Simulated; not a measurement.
# Na3F6Ga, a composed functional: a self-consistent calculation at fixed positions

Program: an electronic-structure code (development build), plane waves with its own PAW datasets. The cell is a crystal's, with a point defect. It was generated, and needn't be a real material.

## Input

Lengths are in Å, energies in eV and positions fractional. Keys for the starting density, mixing and convergence are left out.

```yaml
crystal:
  lattice:
    - [-0.016119, 4.061499, 4.01311]
    - [3.995566, 0.008061, 3.98893]
    - [4.018097, 4.05985, -0.014471]
  atoms:
    - { symbol: Na, position: [0.252152, 0.245611, 0.253701] }
    - { symbol: Na, position: [0.744153, 0.755283, 0.748153] }
    - { symbol: Na, position: [0.001351, 0.99776, 0.996119] }
    - { symbol: F, position: [0.498482, 0.497778, 0.504256] }
    - { symbol: F, position: [0.711567, 0.290181, 0.285417] }
    - { symbol: F, position: [0.294463, 0.711022, 0.288193] }
    - { symbol: F, position: [0.289906, 0.705883, 0.706667] }
    - { symbol: F, position: [0.70447, 0.291939, 0.715457] }
    - { symbol: Ga, position: [0.28922, 0.291639, 0.703559] }
    - { symbol: F, position: [0.712755, 0.706434, 0.289557] }
kpoints:
  mp_grid: { grid: [2, 2, 2], shift: [0, 0, 0] }
magnetization:
  spin_polarized: false
scf:
  occupations: { method: fermi_dirac }
hamiltonian:
  pseudopotentials: { kind: paw }
  xc:
    exchange: pbe
    correlation: pbe
    exx: { coeff: 0.393, omega: 0.339 }
total_charge: 2
basis:
  ecutwfc: 420
```

## Result

The hybrid ran on the mesh above. Its free energy and density were then corrected to a 4×4×4 mesh, by adding the change that a PBE run showed between the two meshes.

- Free energy: -13083.7412 eV per cell, -1308.3741 eV per atom (its zero depends on the PAW datasets)
- Valence electrons: 80
- k-points at the start of the run: 8
- Spin: not polarised

Electrons near each atom are the smooth valence density's integral over a sphere (radii in Å: Na 1.40, F 0.96, Ga 1.40). The spheres may overlap, only waves up to 11 Å⁻¹ are summed, and the values aren't ionic charges.

| Atom | Electrons |
|---|---|
| Na 1 | 8.07 |
| Na 2 | 8.07 |
| Na 3 | 8.39 |
| F 4 | 6.72 |
| F 5 | 6.57 |
| F 6 | 6.59 |
| F 7 | 6.58 |
| F 8 | 6.60 |
| Ga 9 | 12.45 |
| F 10 | 6.59 |

Long-wave Fourier components of the smooth valence density, as its integral over the cell times exp(-iG·r), in electrons:

| h k l | d, Å | Re | Im |
|---|---|---|---|
| 1 0 0 | 4.666 | -9.42 | -4.16 |
| 0 0 1 | 4.663 | -9.20 | 4.24 |
| 1 1 1 | 4.640 | -8.59 | -4.02 |
| 0 1 0 | 4.628 | -8.82 | -4.13 |
| 1 0 1 | 4.057 | 16.3 | 0.63 |
| 0 1 1 | 4.015 | 16.4 | 0.18 |
| 1 1 0 | 4.008 | 8.60 | 1.92 |
| 1 1 2 | 2.856 | 20.1 | 0.65 |
| 2 1 1 | 2.855 | 13.3 | 2.13 |
| 1 -1 0 | 2.851 | 20.3 | -0.06 |
| 1 0 -1 | 2.850 | 13.4 | 2.61 |
| 0 1 -1 | 2.848 | 13.5 | 1.95 |
| 1 2 1 | 2.823 | 13.5 | 0.96 |
| 2 0 1 | 2.444 | 4.37 | -3.33 |

This state isn't known to be the ground state.
